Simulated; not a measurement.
# Hg4Se4Cu4Br4, a composed functional: a self-consistent calculation at fixed positions

Program: an electronic-structure code (development build), plane waves with its own PAW datasets. The cell is a known structure type with other elements put in, at an estimated volume. It was generated, and needn't be a real material.

## Input

Lengths are in Å, energies in eV and positions fractional. Keys for the starting density, mixing and convergence are left out.

```yaml
crystal:
  lattice:
    - [6.984201, 0.0, 0.0]
    - [0.0, 12.829211, 0.0]
    - [0.0, 0.0, 4.276974]
  atoms:
    - { symbol: Hg, position: [0.10824, 0.2606, 0.0] }
    - { symbol: Hg, position: [0.89176, 0.7394, 0.0] }
    - { symbol: Hg, position: [0.60824, 0.2394, 0.0] }
    - { symbol: Hg, position: [0.39176, 0.7606, 0.0] }
    - { symbol: Se, position: [0.3394, 0.1118, 0.0] }
    - { symbol: Se, position: [0.6606, 0.8882, 0.0] }
    - { symbol: Se, position: [0.8394, 0.3882, 0.0] }
    - { symbol: Se, position: [0.1606, 0.6118, 0.0] }
    - { symbol: Cu, position: [0.2445, 0.0461, 0.5] }
    - { symbol: Cu, position: [0.7555, 0.9539, 0.5] }
    - { symbol: Cu, position: [0.7445, 0.4539, 0.5] }
    - { symbol: Cu, position: [0.2555, 0.5461, 0.5] }
    - { symbol: Br, position: [0.3545, 0.3767, 0.5] }
    - { symbol: Br, position: [0.6455, 0.6233, 0.5] }
    - { symbol: Br, position: [0.8545, 0.1233, 0.5] }
    - { symbol: Br, position: [0.1455, 0.8767, 0.5] }
kpoints:
  mp_grid: { grid: [3, 2, 4], shift: [0.5, 0.5, 0.5] }
magnetization:
  spin_polarized: false
scf:
  occupations: { method: fermi_dirac }
  lower_state_search: "off"
hamiltonian:
  pseudopotentials: { kind: paw }
  xc:
    exchange: { pbe: { weight: 1.0, kappa: 0.895, mu: 0.1809 } }
    correlation: pbe
basis:
  ecutwfc: 420
```

## Result

- Free energy: -114301.1236 eV per cell, -7143.8202 eV per atom (its zero depends on the PAW datasets)
- Energy extrapolated to zero smearing: -114301.1232 eV per cell
- Valence electrons: 248
- k-points at the start of the run: 4
- Spin: not polarised

Electrons near each atom are the smooth valence density's integral over a sphere (radii in Å: Hg 1.40, Se 1.40, Cu 1.40, Br 1.40). The spheres may overlap, only waves up to 11 Å⁻¹ are summed, and the values aren't ionic charges.

| Atom | Electrons |
|---|---|
| Hg 1 | 18.61 |
| Hg 2 | 18.61 |
| Hg 3 | 18.61 |
| Hg 4 | 18.61 |
| Se 5 | 15.17 |
| Se 6 | 15.17 |
| Se 7 | 15.17 |
| Se 8 | 15.17 |
| Cu 9 | 18.58 |
| Cu 10 | 18.58 |
| Cu 11 | 18.58 |
| Cu 12 | 18.58 |
| Br 13 | 6.12 |
| Br 14 | 6.12 |
| Br 15 | 6.12 |
| Br 16 | 6.12 |

Long-wave Fourier components of the smooth valence density, as its integral over the cell times exp(-iG·r), in electrons:

| h k l | d, Å | Re | Im |
|---|---|---|---|
| 0 2 0 | 6.415 | -0.92 | 0.00 |
| 1 1 0 | 6.134 | -14.8 | 0.00 |
| 1 -1 0 | 6.134 | -14.8 | 0.00 |
| 1 2 0 | 4.724 | -60.7 | 0.00 |
| 1 -2 0 | 4.724 | 60.7 | 0.00 |
| 0 0 1 | 4.277 | 30.1 | 0.00 |
| 1 3 0 | 3.647 | 17.0 | 0.00 |
| 1 -3 0 | 3.647 | 17.0 | 0.00 |
| 0 2 1 | 3.558 | -101 | 0.00 |
| 0 2 -1 | 3.558 | -101 | 0.00 |
| 1 1 1 | 3.508 | -30.5 | 0.00 |
| 1 1 -1 | 3.508 | -30.5 | 0.00 |
| 1 -1 1 | 3.508 | -30.5 | 0.00 |
| 1 -1 -1 | 3.508 | -30.5 | 0.00 |

This state isn't known to be the ground state.
